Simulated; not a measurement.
# Cu2O4Cr2, PBE: a self-consistent calculation at fixed positions

Program: an electronic-structure code (development build), plane waves with its own PAW datasets. The cell is strained, with displaced atoms. It was generated, and needn't be a real material.

## Input

Lengths are in Å, energies in eV and positions fractional. Keys for the starting density, mixing and convergence are left out.

```yaml
crystal:
  lattice:
    - [4.470525, 2.541543, 0.072818]
    - [-1.496348, 2.552235, -0.013017]
    - [0.08536, -1.681019, 5.781038]
  atoms:
    - { symbol: Cu, position: [0.00263, 0.012398, 0.991625] }
    - { symbol: Cu, position: [0.518563, 0.481571, 0.956401] }
    - { symbol: O, position: [0.062459, 0.133403, 0.318263] }
    - { symbol: O, position: [0.534817, 0.688401, 0.298176] }
    - { symbol: O, position: [0.466402, 0.26408, 0.677612] }
    - { symbol: O, position: [0.926598, 0.892885, 0.681651] }
    - { symbol: Cr, position: [0.199075, 0.79149, 0.502623] }
    - { symbol: Cr, position: [0.782053, 0.251546, 0.470904] }
kpoints:
  mp_grid: { grid: [4, 6, 3], shift: [0.5, 0.0, 0.0] }
magnetization:
  spin_polarized: false
scf:
  occupations: { method: fermi_dirac }
  lower_state_search: "off"
hamiltonian:
  pseudopotentials: { kind: paw }
  xc: pbe
basis:
  ecutwfc: 420
```

## Result

- Free energy: -22273.1514 eV per cell, -2784.1439 eV per atom (its zero depends on the PAW datasets)
- Energy extrapolated to zero smearing: -22273.0642 eV per cell
- Valence electrons: 90
- k-points at the start of the run: 36
- Spin: not polarised

Electrons near each atom are the smooth valence density's integral over a sphere (radii in Å: Cu 1.40, O 0.95, Cr 1.40). The spheres may overlap, only waves up to 11 Å⁻¹ are summed, and the values aren't ionic charges.

| Atom | Electrons |
|---|---|
| Cu 1 | 18.92 |
| Cu 2 | 19.39 |
| O 3 | 5.86 |
| O 4 | 5.60 |
| O 5 | 5.81 |
| O 6 | 5.79 |
| Cr 7 | 14.50 |
| Cr 8 | 14.25 |

Long-wave Fourier components of the smooth valence density, as its integral over the cell times exp(-iG·r), in electrons:

| h k l | d, Å | Re | Im |
|---|---|---|---|
| 0 0 1 | 5.785 | 1.25 | 3.30 |
| 1 0 0 | 5.106 | 5.39 | 2.47 |
| 1 0 -1 | 4.077 | -4.89 | 5.06 |
| 1 0 1 | 3.620 | -5.05 | -2.19 |
| 0 0 2 | 2.892 | 32.1 | 11.0 |
| 0 1 -1 | 2.872 | -4.69 | -0.27 |
| 0 1 0 | 2.860 | 6.58 | -3.88 |
| 1 0 -2 | 2.656 | 10.0 | 4.65 |
| 2 0 0 | 2.553 | 24.4 | -4.91 |
| 1 -1 0 | 2.543 | 22.0 | -4.92 |
| 1 1 -1 | 2.520 | 22.6 | -2.75 |
| 1 -1 1 | 2.486 | 45.6 | 5.87 |
| 1 1 0 | 2.450 | 44.9 | -2.54 |
| 2 0 -1 | 2.446 | 40.8 | -6.81 |

This state isn't known to be the ground state.
